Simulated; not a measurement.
# NiSr7S8, PBE +U: a self-consistent calculation at fixed positions

Program: an electronic-structure code (development build), plane waves with its own PAW datasets. The cell is a crystal's, with a point defect. It was generated, and needn't be a real material.

## Input

Lengths are in Å, energies in eV and positions fractional. Keys for the starting density, mixing and convergence are left out.

```yaml
crystal:
  lattice:
    - [0.0, 6.08026969, 6.08026969]
    - [6.08026969, 0.0, 6.08026969]
    - [6.08026969, 6.08026969, 0.0]
  atoms:
    - { symbol: Ni, position: [0.0, 0.0, 0.0], spin: 2.0 }
    - { symbol: Sr, position: [0.0, 0.0, 0.5] }
    - { symbol: Sr, position: [0.0, 0.5, 0.0] }
    - { symbol: Sr, position: [0.0, 0.5, 0.5] }
    - { symbol: Sr, position: [0.5, 0.0, 0.0] }
    - { symbol: Sr, position: [0.5, 0.0, 0.5] }
    - { symbol: Sr, position: [0.5, 0.5, 0.0] }
    - { symbol: Sr, position: [0.5, 0.5, 0.5] }
    - { symbol: S, position: [0.25, 0.25, 0.25] }
    - { symbol: S, position: [0.258020373, 0.258020373, 0.741979627] }
    - { symbol: S, position: [0.258020373, 0.741979627, 0.258020373] }
    - { symbol: S, position: [0.258020373, 0.741979627, 0.741979627] }
    - { symbol: S, position: [0.741979627, 0.258020373, 0.258020373] }
    - { symbol: S, position: [0.741979627, 0.258020373, 0.741979627] }
    - { symbol: S, position: [0.741979627, 0.741979627, 0.258020373] }
    - { symbol: S, position: [0.75, 0.75, 0.75] }
kpoints:
  mp_grid: { grid: [3, 3, 3], shift: [0.0, 0.0, 0.0] }
magnetization:
  spin_polarized: true
scf:
  occupations: { method: fermi_dirac, width: 0.0603 }
hamiltonian:
  pseudopotentials: { kind: paw }
  xc: pbe
  hubbard:
    projectors: all-electron-ortho-atomic
    sites: [{ species: Ni, l: d, u_eff: 3.48 }]
basis:
  ecutwfc: 420
```

## Result

- Free energy: -37892.6197 eV per cell, -2368.2887 eV per atom (its zero depends on the PAW datasets)
- Energy extrapolated to zero smearing: -37892.6179 eV per cell
- Valence electrons: 136
- k-points at the start of the run: 4
- Spin: collinear
- Total spin moment of the cell: about 2.0 μB

Electrons near each atom are the smooth valence density's integral over a sphere (radii in Å: Ni 1.38, Sr 1.40, S 1.32). The spheres may overlap, only waves up to 11 Å⁻¹ are summed, and the values aren't ionic charges. The spin moments are the program's own, from other spheres that don't overlap.

| Atom | Electrons | Spin moment, μB |
|---|---|---|
| Ni 1 | 16.51 | 1.56 |
| Sr 2 | 8.01 | 0.00 |
| Sr 3 | 8.01 | 0.00 |
| Sr 4 | 8.01 | 0.00 |
| Sr 5 | 8.01 | 0.00 |
| Sr 6 | 8.01 | 0.00 |
| Sr 7 | 8.01 | 0.00 |
| Sr 8 | 8.07 | 0.02 |
| S 9 | 5.35 | 0.00 |
| S 10 | 5.30 | 0.06 |
| S 11 | 5.30 | 0.06 |
| S 12 | 5.30 | 0.06 |
| S 13 | 5.30 | 0.06 |
| S 14 | 5.30 | 0.06 |
| S 15 | 5.30 | 0.06 |
| S 16 | 5.35 | 0.00 |

Eigenvalues of the Hubbard occupation matrices (spin up; spin down):

- Ni 1 3d: 1.00 1.00 1.00 1.00 1.00; 0.24 0.24 1.00 1.00 1.00

Long-wave Fourier components of the smooth valence density, as its integral over the cell times exp(-iG·r), in electrons:

| h k l | d, Å | Re | Im |
|---|---|---|---|
| 0 0 1 | 7.021 | 6.89 | 0.00 |
| 0 1 0 | 7.021 | 6.89 | 0.00 |
| 1 0 0 | 7.021 | 6.89 | 0.00 |
| 1 1 1 | 7.021 | 6.89 | 0.00 |
| 0 1 1 | 6.080 | 8.62 | 0.00 |
| 1 0 1 | 6.080 | 8.62 | 0.00 |
| 1 1 0 | 6.080 | 8.62 | 0.00 |
| 1 2 1 | 4.299 | 8.94 | 0.00 |
| 2 1 1 | 4.299 | 8.94 | 0.00 |
| 0 1 -1 | 4.299 | 8.94 | 0.00 |
| 1 0 -1 | 4.299 | 8.94 | 0.00 |
| 1 1 2 | 4.299 | 8.94 | 0.00 |
| 1 -1 0 | 4.299 | 8.94 | 0.00 |
| 0 1 2 | 3.667 | 9.21 | 0.00 |

This state isn't known to be the ground state.
